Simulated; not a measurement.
# Hf2Co4, revPBE: a self-consistent calculation at fixed positions

Program: an electronic-structure code (development build), plane waves with its own PAW datasets. The cell is strained, with displaced atoms. It was generated, and needn't be a real material.

## Input

Lengths are in Å, energies in eV and positions fractional. Keys for the starting density, mixing and convergence are left out.

```yaml
crystal:
  lattice:
    - [-0.010827, 3.344567, 3.432013]
    - [3.431871, -0.02838, 3.449566]
    - [3.415483, 3.345732, -0.011992]
  atoms:
    - { symbol: Hf, position: [0.99628, 0.989777, 0.018181] }
    - { symbol: Hf, position: [0.260424, 0.242909, 0.245684] }
    - { symbol: Co, position: [0.630387, 0.621878, 0.61195], spin: 3, spin_axis: [0.54148, 0.79619, 0.26995] }
    - { symbol: Co, position: [0.139211, 0.622046, 0.616114], spin: 3, spin_axis: [-0.81802, -0.40108, 0.41227] }
    - { symbol: Co, position: [0.627265, 0.618549, 0.128364], spin: 3, spin_axis: [0.54148, 0.79619, 0.26995] }
    - { symbol: Co, position: [0.62597, 0.118899, 0.626353], spin: 3, spin_axis: [-0.81802, -0.40108, 0.41227] }
kpoints:
  mp_grid: { grid: [5, 5, 5], shift: [0.5, 0.5, 0.0] }
magnetization:
  noncollinear: true
  spin_orbit: false
scf:
  occupations: { method: fermi_dirac }
hamiltonian:
  pseudopotentials: { kind: paw }
  xc: revpbe
basis:
  ecutwfc: 420
```

## Result

- Free energy: -51980.9345 eV per cell, -8663.4891 eV per atom (its zero depends on the PAW datasets)
- Energy extrapolated to zero smearing: -51980.8071 eV per cell
- Valence electrons: 120
- k-points at the start of the run: 63
- Spin: spinor wavefunctions
- Total spin moment of the cell: about (-0.5, 1.1, 1.6) μB

Electrons near each atom are the smooth valence density's integral over a sphere (radii in Å: Hf 1.40, Co 1.39). The spheres may overlap, only waves up to 11 Å⁻¹ are summed, and the values aren't ionic charges. The spin moments are the program's own, under a smooth weight round each atom that overlaps its neighbours', so an atom can show some of a neighbour's spin and they needn't add up to the total.

| Atom | Electrons | Spin moment (x, y, z), μB |
|---|---|---|
| Hf 1 | 24.19 | 0.02, -0.05, -0.07 |
| Hf 2 | 24.19 | 0.02, -0.04, -0.07 |
| Co 3 | 17.19 | -0.16, 0.33, 0.50 |
| Co 4 | 17.18 | -0.15, 0.31, 0.47 |
| Co 5 | 17.19 | -0.15, 0.31, 0.47 |
| Co 6 | 17.16 | -0.14, 0.28, 0.42 |

Long-wave Fourier components of the smooth valence density, as its integral over the cell times exp(-iG·r), in electrons:

| h k l | d, Å | Re | Im |
|---|---|---|---|
| 0 1 0 | 3.963 | 0.65 | 0.73 |
| 0 0 1 | 3.938 | -0.88 | -4.04 |
| 1 0 0 | 3.936 | -1.54 | 0.03 |
| 1 1 1 | 3.919 | -0.53 | 0.13 |
| 1 1 0 | 3.447 | 0.61 | 2.03 |
| 0 1 1 | 3.429 | 1.73 | -2.20 |
| 1 0 1 | 3.359 | 1.30 | -0.98 |
| 1 2 1 | 2.433 | 29.6 | 0.19 |
| 1 0 -1 | 2.429 | 29.4 | 0.94 |
| 0 1 -1 | 2.416 | 29.1 | 0.56 |
| 1 -1 0 | 2.409 | 29.2 | -1.72 |
| 2 1 1 | 2.395 | 29.2 | -0.04 |
| 1 1 2 | 2.390 | 29.0 | -2.41 |
| 1 2 0 | 2.080 | 24.8 | 29.9 |

This state isn't known to be the ground state.
